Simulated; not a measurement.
# Ru2Si2Ce, PBE +U: a self-consistent calculation at fixed positions

Program: an electronic-structure code (development build), plane waves with its own PAW datasets. The cell matches entry 1527725 of the Crystallography Open Database, at 1.034 times its volume per atom.

## Input

Lengths are in Å, energies in eV and positions fractional. Keys for the starting density, mixing and convergence are left out.

```yaml
crystal:
  lattice:
    - [-2.11566166, 2.11566166, 4.95120436]
    - [2.11566166, -2.11566166, 4.95120436]
    - [2.11566166, 2.11566166, -4.95120436]
  atoms:
    - { symbol: Ru, position: [0.75, 0.25, 0.5] }
    - { symbol: Ru, position: [0.25, 0.75, 0.5] }
    - { symbol: Si, position: [0.3684, 0.3684, 0.0] }
    - { symbol: Si, position: [0.6316, 0.6316, 0.0] }
    - { symbol: Ce, position: [0.0, 0.0, 0.0] }
kpoints:
  mp_grid: { grid: [5, 5, 6], shift: [0.0, 0.0, 0.0] }
magnetization:
  spin_polarized: true
scf:
  occupations: { method: fermi_dirac }
hamiltonian:
  pseudopotentials: { kind: paw }
  xc: pbe
  hubbard:
    projectors: all-electron-ortho-atomic
    sites:
      - { species: Ce, l: f, u_eff: 3.95 }
      - { species: Ru, l: d, u_eff: 1.62 }
basis:
  ecutwfc: 420
```

## Result

- Free energy: -19605.2397 eV per cell, -3921.0479 eV per atom (its zero depends on the PAW datasets)
- Energy extrapolated to zero smearing: -19605.2006 eV per cell
- Valence electrons: 52
- k-points at the start of the run: 76 (the crystal's symmetry wasn't imposed)
- Spin: collinear
- Total spin moment of the cell: about 1.0 μB

Electrons near each atom are the smooth valence density's integral over a sphere (radii in Å: Ru 1.40, Si 1.40, Ce 1.40). The spheres may overlap, only waves up to 11 Å⁻¹ are summed, and the values aren't ionic charges. The spin moments are the program's own, from other spheres that don't overlap.

| Atom | Electrons | Spin moment, μB |
|---|---|---|
| Ru 1 | 15.40 | -0.01 |
| Ru 2 | 15.40 | -0.01 |
| Si 3 | 3.80 | 0.00 |
| Si 4 | 3.80 | 0.00 |
| Ce 5 | 9.29 | 0.98 |

Long-wave Fourier components of the smooth valence density, as its integral over the cell times exp(-iG·r), in electrons:

| h k l | d, Å | Re | Im |
|---|---|---|---|
| 1 1 -1 | 4.951 | -18.7 | 0.00 |
| 0 1 0 | 3.891 | 4.00 | 0.00 |
| 0 1 -1 | 3.891 | 3.99 | 0.00 |
| 1 0 0 | 3.891 | 3.99 | 0.00 |
| 1 0 -1 | 3.891 | 4.00 | 0.00 |
| 0 0 1 | 2.992 | -12.7 | 0.00 |
| 1 -1 0 | 2.992 | -12.7 | 0.00 |
| 1 2 -2 | 2.603 | 4.51 | 0.00 |
| 1 2 -1 | 2.603 | 4.53 | 0.00 |
| 2 1 -2 | 2.603 | 4.53 | 0.00 |
| 2 1 -1 | 2.603 | 4.51 | 0.00 |
| 0 2 -1 | 2.561 | 19.6 | 0.00 |
| 1 1 0 | 2.561 | 19.6 | 0.00 |
| 1 1 -2 | 2.561 | 19.6 | 0.00 |

This state isn't known to be the ground state. An open f shell has many self-consistent states, and a run often ends in a higher one.
